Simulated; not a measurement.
# BaAg2Hf2, a composed functional: a self-consistent calculation at fixed positions

Program: an electronic-structure code (development build), plane waves with its own PAW datasets. The cell is a known structure type with other elements put in, at an estimated volume, with no exact symmetry. It was generated, and needn't be a real material.

## Input

Lengths are in Å, energies in eV and positions fractional. Keys for the starting density, mixing and convergence are left out.

```yaml
crystal:
  lattice:
    - [-0.01441016, 4.61586515, -0.03218147]
    - [4.61852066, -0.01441016, -0.02832618]
    - [2.33547554, 2.33869536, -5.32456706]
  atoms:
    - { symbol: Ba, position: [0.010312, 0.022985, 0.989976] }
    - { symbol: Ag, position: [0.727609, 0.249728, 0.519156] }
    - { symbol: Ag, position: [0.268697, 0.755947, 0.475286] }
    - { symbol: Hf, position: [0.338961, 0.378204, 0.251932] }
    - { symbol: Hf, position: [0.627687, 0.621263, 0.739754] }
kpoints:
  mp_grid: { grid: [4, 4, 4], shift: [0.0, 0.0, 0.5] }
magnetization:
  spin_polarized: false
scf:
  occupations: { method: cold, width: 0.1216 }
  lower_state_search: "off"
hamiltonian:
  pseudopotentials: { kind: paw }
  xc: { exchange: r2scan, correlation: pbesol }
basis:
  ecutwfc: 500
```

## Result

- Free energy: -52685.4612 eV per cell, -10537.0922 eV per atom (its zero depends on the PAW datasets)
- Energy extrapolated to zero smearing: -52685.4660 eV per cell
- Valence electrons: 100
- k-points at the start of the run: 32
- Spin: not polarised

Electrons near each atom are the smooth valence density's integral over a sphere (radii in Å: Ba 1.40, Ag 1.40, Hf 1.40). The spheres may overlap, only waves up to 11 Å⁻¹ are summed, and the values aren't ionic charges.

| Atom | Electrons |
|---|---|
| Ba 1 | 7.50 |
| Ag 2 | 18.48 |
| Ag 3 | 18.46 |
| Hf 4 | 24.18 |
| Hf 5 | 24.19 |

Long-wave Fourier components of the smooth valence density, as its integral over the cell times exp(-iG·r), in electrons:

| h k l | d, Å | Re | Im |
|---|---|---|---|
| 0 0 1 | 5.294 | -27.4 | -0.18 |
| 1 0 1 | 4.253 | -26.3 | -4.17 |
| 0 1 1 | 4.253 | -18.5 | -1.23 |
| 0 1 0 | 4.214 | -24.0 | -0.85 |
| 1 0 0 | 4.209 | -23.9 | -3.08 |
| 1 -1 0 | 3.275 | 13.5 | 3.28 |
| 1 1 1 | 3.254 | 13.4 | 4.00 |
| 1 0 2 | 2.823 | 28.7 | 3.84 |
| 0 1 2 | 2.821 | 22.4 | 1.22 |
| 1 1 2 | 2.796 | 27.3 | 0.58 |
| 0 1 -1 | 2.787 | 22.7 | -1.05 |
| 1 -1 1 | 2.787 | 30.1 | 1.97 |
| 1 0 -1 | 2.784 | 35.7 | 1.67 |
| 1 -1 -1 | 2.784 | 20.0 | -0.13 |

This state isn't known to be the ground state.
